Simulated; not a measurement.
# Sb4Cu2Pr2, PBE: a self-consistent calculation at fixed positions

Program: an electronic-structure code (development build), plane waves with its own PAW datasets. The cell is disordered. It was generated, and needn't be a real material.

## Input

Lengths are in Å, energies in eV and positions fractional. Keys for the starting density, mixing and convergence are left out.

```yaml
crystal:
  lattice:
    - [5.679761, 0.253189, -1.215918]
    - [-0.406875, 5.960089, -0.176275]
    - [-0.160851, 0.309908, 5.971532]
  atoms:
    - { symbol: Sb, position: [0.298405, 0.37546, 0.325253] }
    - { symbol: Sb, position: [0.9441, 0.735702, 0.527475] }
    - { symbol: Cu, position: [0.711438, 0.972674, 0.787158] }
    - { symbol: Cu, position: [0.380041, 0.808943, 0.445936] }
    - { symbol: Pr, position: [0.219428, 0.15627, 0.808214] }
    - { symbol: Pr, position: [0.780421, 0.189256, 0.264766] }
    - { symbol: Sb, position: [0.016081, 0.710316, 0.088285] }
    - { symbol: Sb, position: [0.743895, 0.425294, 0.775399] }
kpoints:
  mp_grid: { grid: [3, 3, 3], shift: [0.0, 0.5, 0.5] }
magnetization:
  spin_polarized: false
scf:
  occupations: { method: fermi_dirac }
  lower_state_search: "off"
hamiltonian:
  pseudopotentials: { kind: paw }
  xc: pbe
basis:
  ecutwfc: 420
```

## Result

- Free energy: -53056.7941 eV per cell, -6632.0993 eV per atom (its zero depends on the PAW datasets)
- Energy extrapolated to zero smearing: -53056.3000 eV per cell
- Valence electrons: 124
- k-points at the start of the run: 14
- Spin: not polarised

Electrons near each atom are the smooth valence density's integral over a sphere (radii in Å: Sb 1.40, Cu 1.40, Pr 1.40). The spheres may overlap, only waves up to 11 Å⁻¹ are summed, and the values aren't ionic charges.

| Atom | Electrons |
|---|---|
| Sb 1 | 13.26 |
| Sb 2 | 13.27 |
| Cu 3 | 18.54 |
| Cu 4 | 18.39 |
| Pr 5 | 10.45 |
| Pr 6 | 10.46 |
| Sb 7 | 13.29 |
| Sb 8 | 13.25 |

Long-wave Fourier components of the smooth valence density, as its integral over the cell times exp(-iG·r), in electrons:

| h k l | d, Å | Re | Im |
|---|---|---|---|
| 0 1 0 | 5.974 | 8.36 | 11.9 |
| 0 0 1 | 5.816 | -15.4 | 7.33 |
| 1 0 0 | 5.654 | 6.89 | 8.63 |
| 1 0 -1 | 4.627 | 37.5 | 14.3 |
| 0 1 1 | 4.211 | 2.97 | -0.93 |
| 1 -1 0 | 4.131 | -10.9 | -1.19 |
| 0 1 -1 | 4.125 | -2.79 | -27.8 |
| 1 1 0 | 4.083 | -4.22 | 16.6 |
| 1 -1 -1 | 3.705 | 2.00 | -11.9 |
| 1 0 1 | 3.652 | -14.3 | 11.1 |
| 1 1 -1 | 3.613 | -11.1 | 19.5 |
| 1 1 1 | 3.123 | 2.52 | 0.06 |
| 1 -1 1 | 3.108 | 7.46 | -1.22 |
| 0 2 0 | 2.987 | -14.5 | 15.9 |

This state isn't known to be the ground state.
